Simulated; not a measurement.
# Fe5Ba, r2SCAN with spin-orbit coupling: a self-consistent calculation at fixed positions

Program: an electronic-structure code (development build), plane waves with its own PAW datasets. The cell is a known structure type with other elements put in, then strained and with its atoms displaced. It was generated, and needn't be a real material.

## Input

Lengths are in Å, energies in eV and positions fractional. Keys for the starting density, mixing and convergence are left out.

```yaml
crystal:
  lattice:
    - [5.054734, 0.000242, 0.04107]
    - [-2.527157, 4.491147, -0.010198]
    - [0.033351, 0.009693, 4.154099]
  atoms:
    - { symbol: Fe, position: [0.519437, 0.020473, 0.464494], spin: 4, spin_axis: [-0.62702, -0.00689, -0.77897] }
    - { symbol: Fe, position: [0.507492, 0.493934, 0.487916], spin: 4, spin_axis: [-0.62702, -0.00689, -0.77897] }
    - { symbol: Fe, position: [0.993079, 0.531856, 0.442386], spin: 4, spin_axis: [-0.62702, -0.00689, -0.77897] }
    - { symbol: Ba, position: [0.982208, 0.983927, 0.970868] }
    - { symbol: Fe, position: [0.309611, 0.662577, 0.01076], spin: 4, spin_axis: [-0.62702, -0.00689, -0.77897] }
    - { symbol: Fe, position: [0.713876, 0.388332, 0.013975], spin: 4, spin_axis: [-0.62702, -0.00689, -0.77897] }
kpoints:
  mp_grid: { grid: [4, 4, 4], shift: [0.5, 0.0, 0.0] }
magnetization:
  noncollinear: true
  spin_orbit: true
scf:
  occupations: { method: fermi_dirac }
hamiltonian:
  pseudopotentials: { kind: paw_fr }
  xc: r2scan
basis:
  ecutwfc: 500
```

## Result

- Free energy: -28370.5380 eV per cell, -4728.4230 eV per atom (its zero depends on the PAW datasets)
- Energy extrapolated to zero smearing: -28370.4537 eV per cell
- Valence electrons: 90
- k-points at the start of the run: 64
- Spin: spinor wavefunctions
- Total spin moment of the cell: about (-8.1, -0.1, -10.0) μB

Electrons near each atom are the smooth valence density's integral over a sphere (radii in Å: Fe 1.40, Ba 1.40). The spheres may overlap, only waves up to 11 Å⁻¹ are summed, and the values aren't ionic charges. The spin moments are the program's own, under a smooth weight round each atom that overlaps its neighbours', so an atom can show some of a neighbour's spin and they needn't add up to the total.

| Atom | Electrons | Spin moment (x, y, z), μB |
|---|---|---|
| Fe 1 | 15.62 | -1.72, -0.02, -2.13 |
| Fe 2 | 15.75 | -1.66, -0.02, -2.06 |
| Fe 3 | 16.04 | -1.58, -0.02, -1.96 |
| Ba 4 | 7.61 | 0.05, 0.00, 0.07 |
| Fe 5 | 15.75 | -1.65, -0.02, -2.05 |
| Fe 6 | 15.95 | -1.61, -0.02, -2.00 |

Long-wave Fourier components of the smooth valence density, as its integral over the cell times exp(-iG·r), in electrons:

| h k l | d, Å | Re | Im |
|---|---|---|---|
| 0 1 0 | 4.491 | -25.1 | 3.87 |
| 1 0 0 | 4.405 | -15.6 | 4.13 |
| 1 -1 0 | 4.405 | -21.7 | -5.73 |
| 0 0 1 | 4.154 | -6.67 | -9.78 |
| 0 1 1 | 3.057 | 0.02 | 6.69 |
| 1 0 1 | 3.047 | 9.28 | -1.03 |
| 0 1 -1 | 3.042 | -0.80 | -1.75 |
| 1 -1 1 | 3.040 | 0.16 | 9.94 |
| 1 -1 -1 | 3.004 | 2.84 | -4.52 |
| 1 0 -1 | 2.998 | 7.68 | -2.00 |
| 1 1 0 | 2.576 | 11.0 | 0.10 |
| 1 -2 0 | 2.576 | 11.3 | 9.14 |
| 2 -1 0 | 2.527 | 12.3 | -2.15 |
| 0 2 0 | 2.246 | 25.7 | -4.13 |

This state isn't known to be the ground state.
